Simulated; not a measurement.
# BaF7ClSi2, PBE: a self-consistent calculation at fixed positions

Program: an electronic-structure code (development build), plane waves with its own PAW datasets. The cell is a crystal's, with a point defect. It was generated, and needn't be a real material.

## Input

Lengths are in Å, energies in eV and positions fractional. Keys for the starting density, mixing and convergence are left out.

```yaml
crystal:
  lattice:
    - [-0.074469, 5.494303, -0.053799]
    - [6.744255, -2.840084, -0.055638]
    - [1.958902, 0.021102, -4.939249]
  atoms:
    - { symbol: Ba, position: [0.001674, 0.994587, 0.987941] }
    - { symbol: F, position: [0.616446, 0.211515, 0.062949] }
    - { symbol: F, position: [0.392384, 0.7928, 0.938783] }
    - { symbol: F, position: [0.765708, 0.547978, 0.148817] }
    - { symbol: F, position: [0.223294, 0.456204, 0.861978] }
    - { symbol: F, position: [0.41514, 0.237642, 0.480093] }
    - { symbol: Cl, position: [0.145128, 0.777951, 0.518235] }
    - { symbol: F, position: [0.62581, 0.793863, 0.531827] }
    - { symbol: F, position: [0.836709, 0.210678, 0.483139] }
    - { symbol: Si, position: [0.676933, 0.309379, 0.284908] }
    - { symbol: Si, position: [0.364433, 0.700567, 0.700289] }
kpoints:
  mp_grid: { grid: [4, 3, 4], shift: [0.0, 0.0, 0.0] }
magnetization:
  spin_polarized: false
scf:
  occupations: { method: fermi_dirac }
  lower_state_search: "off"
hamiltonian:
  pseudopotentials: { kind: paw }
  xc: pbe
basis:
  ecutwfc: 420
```

## Result

- Free energy: -13963.2203 eV per cell, -1269.3837 eV per atom (its zero depends on the PAW datasets)
- Energy extrapolated to zero smearing: -13963.1419 eV per cell
- Valence electrons: 74
- k-points at the start of the run: 26
- Spin: not polarised

Electrons near each atom are the smooth valence density's integral over a sphere (radii in Å: Ba 1.40, F 0.96, Cl 1.28, Si 1.40). The spheres may overlap, only waves up to 11 Å⁻¹ are summed, and the values aren't ionic charges.

| Atom | Electrons |
|---|---|
| Ba 1 | 7.38 |
| F 2 | 6.83 |
| F 3 | 6.81 |
| F 4 | 6.87 |
| F 5 | 6.85 |
| F 6 | 6.84 |
| Cl 7 | 6.67 |
| F 8 | 6.91 |
| F 9 | 6.83 |
| Si 10 | 9.52 |
| Si 11 | 9.39 |

Long-wave Fourier components of the smooth valence density, as its integral over the cell times exp(-iG·r), in electrons:

| h k l | d, Å | Re | Im |
|---|---|---|---|
| 0 1 0 | 6.202 | 1.09 | -0.47 |
| 1 -1 0 | 5.084 | -7.04 | 0.64 |
| 1 0 0 | 4.962 | -7.52 | 2.97 |
| 0 0 1 | 4.914 | 0.53 | 0.49 |
| 0 1 1 | 4.854 | -11.9 | 2.36 |
| 1 0 1 | 3.833 | 15.8 | -2.57 |
| 1 -1 -1 | 3.804 | 14.1 | -1.08 |
| 1 -2 0 | 3.356 | 8.14 | -0.68 |
| 1 -1 1 | 3.313 | -15.5 | -0.37 |
| 0 1 -1 | 3.290 | 2.79 | 1.11 |
| 1 -2 -1 | 3.258 | -1.80 | -2.30 |
| 1 1 0 | 3.252 | 7.15 | 1.45 |
| 0 2 1 | 3.236 | 13.1 | -0.02 |
| 1 0 -1 | 3.228 | -12.2 | -2.86 |

This state isn't known to be the ground state.
